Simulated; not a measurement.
# Rh, PBE0: a self-consistent calculation at fixed positions

Program: an electronic-structure code (development build), plane waves with its own PAW datasets. The cell is a known structure type with other elements put in, then strained and with its atoms displaced. It was generated, and needn't be a real material.

## Input

Lengths are in Å, energies in eV and positions fractional. Keys for the starting density, mixing and convergence are left out.

```yaml
crystal:
  lattice:
    - [0.006058, 1.884965, 1.879479]
    - [1.879911, -0.000417, 1.885954]
    - [1.88507, 1.896599, -0.005576]
  atoms:
    - { symbol: Rh, position: [0.995897, 0.101833, 0.929894], spin: 1.0 }
kpoints:
  mp_grid: { grid: [8, 8, 8], shift: [0, 0, 0] }
magnetization:
  spin_polarized: true
scf:
  occupations: { method: fermi_dirac }
hamiltonian:
  pseudopotentials: { kind: paw }
  xc: pbe0
basis:
  ecutwfc: 420
```

## Result

- Free energy: -6404.0662 eV per cell, -6404.0662 eV per atom (its zero depends on the PAW datasets)
- Energy extrapolated to zero smearing: -6404.0632 eV per cell
- Valence electrons: 17
- k-points at the start of the run: 260
- Spin: collinear
- Total spin moment of the cell: about 0.3 μB

Electrons near each atom are the smooth valence density's integral over a sphere (radii in Å: Rh 1.40). The spheres may overlap, only waves up to 11 Å⁻¹ are summed, and the values aren't ionic charges. The spin moments are the program's own, from other spheres that don't overlap.

| Atom | Electrons | Spin moment, μB |
|---|---|---|
| Rh 1 | 16.52 | 0.37 |

Long-wave Fourier components of the smooth valence density, as its integral over the cell times exp(-iG·r), in electrons:

| h k l | d, Å | Re | Im |
|---|---|---|---|
| 0 0 1 | 2.186 | 6.82 | 3.21 |
| 0 1 0 | 2.178 | 6.01 | -4.48 |
| 1 1 1 | 2.177 | 7.38 | -1.29 |
| 1 0 0 | 2.168 | 7.45 | 0.19 |
| 1 0 1 | 1.891 | 5.42 | 2.73 |
| 1 1 0 | 1.885 | 4.94 | -3.48 |
| 0 1 1 | 1.879 | 5.90 | -1.19 |
| 0 1 -1 | 1.339 | 1.30 | -2.43 |
| 1 1 2 | 1.337 | 2.64 | 0.72 |
| 1 2 1 | 1.331 | 1.85 | -1.96 |
| 2 1 1 | 1.331 | 2.67 | -0.40 |
| 1 0 -1 | 1.331 | 2.46 | -1.09 |
| 1 -1 0 | 1.329 | 2.11 | 1.66 |
| 1 0 2 | 1.143 | 0.95 | 1.22 |

This state isn't known to be the ground state.
